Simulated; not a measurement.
# CoRh2Sn, a composed functional: a self-consistent calculation at fixed positions

Program: an electronic-structure code (development build), plane waves with its own PAW datasets. The cell is a known structure type with other elements put in, then strained and with its atoms displaced. It was generated, and needn't be a real material.

## Input

Lengths are in Å, energies in eV and positions fractional. Keys for the starting density, mixing and convergence are left out.

```yaml
crystal:
  lattice:
    - [-0.075989, 3.077718, 3.028589]
    - [3.031619, -0.049194, 3.001793]
    - [3.048473, 3.067775, -0.066047]
  atoms:
    - { symbol: Co, position: [0.012237, 0.980877, 0.993037] }
    - { symbol: Rh, position: [0.258095, 0.264024, 0.274923] }
    - { symbol: Rh, position: [0.709932, 0.766172, 0.751762] }
    - { symbol: Sn, position: [0.491083, 0.507164, 0.497612] }
kpoints:
  mp_grid: { grid: [5, 5, 5], shift: [0.5, 0.5, 0.5] }
magnetization:
  spin_polarized: false
scf:
  occupations: { method: fermi_dirac }
  lower_state_search: "off"
hamiltonian:
  pseudopotentials: { kind: paw }
  xc: { exchange: r2scan, correlation: pbe }
basis:
  ecutwfc: 500
```

## Result

- Free energy: -23998.6848 eV per cell, -5999.6712 eV per atom (its zero depends on the PAW datasets)
- Energy extrapolated to zero smearing: -23998.5869 eV per cell
- Valence electrons: 65
- k-points at the start of the run: 63
- Spin: not polarised

Electrons near each atom are the smooth valence density's integral over a sphere (radii in Å: Co 1.39, Rh 1.40, Sn 1.40). The spheres may overlap, only waves up to 11 Å⁻¹ are summed, and the values aren't ionic charges.

| Atom | Electrons |
|---|---|
| Co 1 | 16.67 |
| Rh 2 | 16.49 |
| Rh 3 | 16.48 |
| Sn 4 | 12.63 |

Long-wave Fourier components of the smooth valence density, as the integral over the cell of the density times exp(-iG·r), in electrons:

| h k l | d, Å | Re | Im |
|---|---|---|---|
| 1 0 0 | 3.593 | 0.61 | -1.95 |
| 0 0 1 | 3.578 | 2.54 | 0.60 |
| 0 1 0 | 3.551 | 4.42 | 2.03 |
| 1 1 1 | 3.476 | 9.52 | 0.53 |
| 1 0 1 | 3.097 | -0.35 | -0.19 |
| 0 1 1 | 3.076 | -0.63 | 5.78 |
| 1 1 0 | 3.047 | -0.59 | 0.53 |
| 1 -1 0 | 2.204 | 31.0 | 1.51 |
| 1 0 -1 | 2.199 | 31.2 | 1.79 |
| 0 1 -1 | 2.186 | 31.3 | 0.27 |
| 1 1 2 | 2.162 | 30.0 | -0.74 |
| 2 1 1 | 2.158 | 29.8 | 0.89 |
| 1 2 1 | 2.133 | 29.6 | -0.49 |
| 1 -1 -1 | 1.878 | 4.99 | -2.32 |

This state isn't known to be the ground state. Spin polarisation was switched off, and a magnetic state may lie much lower.
